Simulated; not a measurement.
# BaAuSb3, r2SCAN: a self-consistent calculation at fixed positions

Program: an electronic-structure code (development build), plane waves with its own PAW datasets. The cell is a known structure type with other elements put in, at an estimated volume. It was generated, and needn't be a real material.

## Input

Lengths are in Å, energies in eV and positions fractional. Keys for the starting density, mixing and convergence are left out.

```yaml
crystal:
  lattice:
    - [0.0, 5.114414, 0.0]
    - [5.114414, 0.0, 0.0]
    - [2.557207, 2.557207, -5.685429]
  atoms:
    - { symbol: Ba, position: [0.0, 0.0, 0.0] }
    - { symbol: Au, position: [0.35808, 0.35808, 0.28384] }
    - { symbol: Sb, position: [0.60039, 0.60039, 0.79922] }
    - { symbol: Sb, position: [0.24971, 0.74971, 0.50058] }
    - { symbol: Sb, position: [0.74971, 0.24971, 0.50058] }
kpoints:
  mp_grid: { grid: [4, 4, 3], shift: [0.5, 0.5, 0.5] }
magnetization:
  spin_polarized: false
scf:
  occupations: { method: methfessel_paxton, width: 0.0215 }
  lower_state_search: "off"
hamiltonian:
  pseudopotentials: { kind: paw }
  xc: r2scan
basis:
  ecutwfc: 500
```

## Result

- Free energy: -38627.2894 eV per cell, -7725.4579 eV per atom (its zero depends on the PAW datasets)
- Energy extrapolated to zero smearing: -38627.2893 eV per cell
- Valence electrons: 74
- k-points at the start of the run: 16
- Spin: not polarised

Electrons near each atom are the smooth valence density's integral over a sphere (radii in Å: Ba 1.40, Au 1.40, Sb 1.40). The spheres may overlap, only waves up to 11 Å⁻¹ are summed, and the values aren't ionic charges.

| Atom | Electrons |
|---|---|
| Ba 1 | 7.31 |
| Au 2 | 17.90 |
| Sb 3 | 13.11 |
| Sb 4 | 13.07 |
| Sb 5 | 13.07 |

Long-wave Fourier components of the smooth valence density, as its integral over the cell times exp(-iG·r), in electrons:

| h k l | d, Å | Re | Im |
|---|---|---|---|
| 0 0 1 | 5.685 | -17.9 | -3.97 |
| 0 1 0 | 4.664 | -13.2 | -5.08 |
| 0 1 1 | 4.664 | -13.2 | 5.07 |
| 1 0 0 | 4.664 | -13.2 | -5.08 |
| 1 0 1 | 4.664 | -13.2 | 5.07 |
| 1 1 1 | 3.616 | 7.82 | 0.00 |
| 1 -1 0 | 3.616 | 7.84 | 0.00 |
| 1 1 0 | 3.051 | 21.7 | 3.17 |
| 1 1 2 | 3.051 | 21.7 | -3.17 |
| 1 -1 1 | 3.051 | 21.7 | -3.17 |
| 1 -1 -1 | 3.051 | 21.7 | 3.17 |
| 0 1 2 | 3.045 | 16.9 | -3.15 |
| 0 1 -1 | 3.045 | 16.9 | 3.15 |
| 1 0 2 | 3.045 | 16.9 | -3.15 |

This state isn't known to be the ground state.
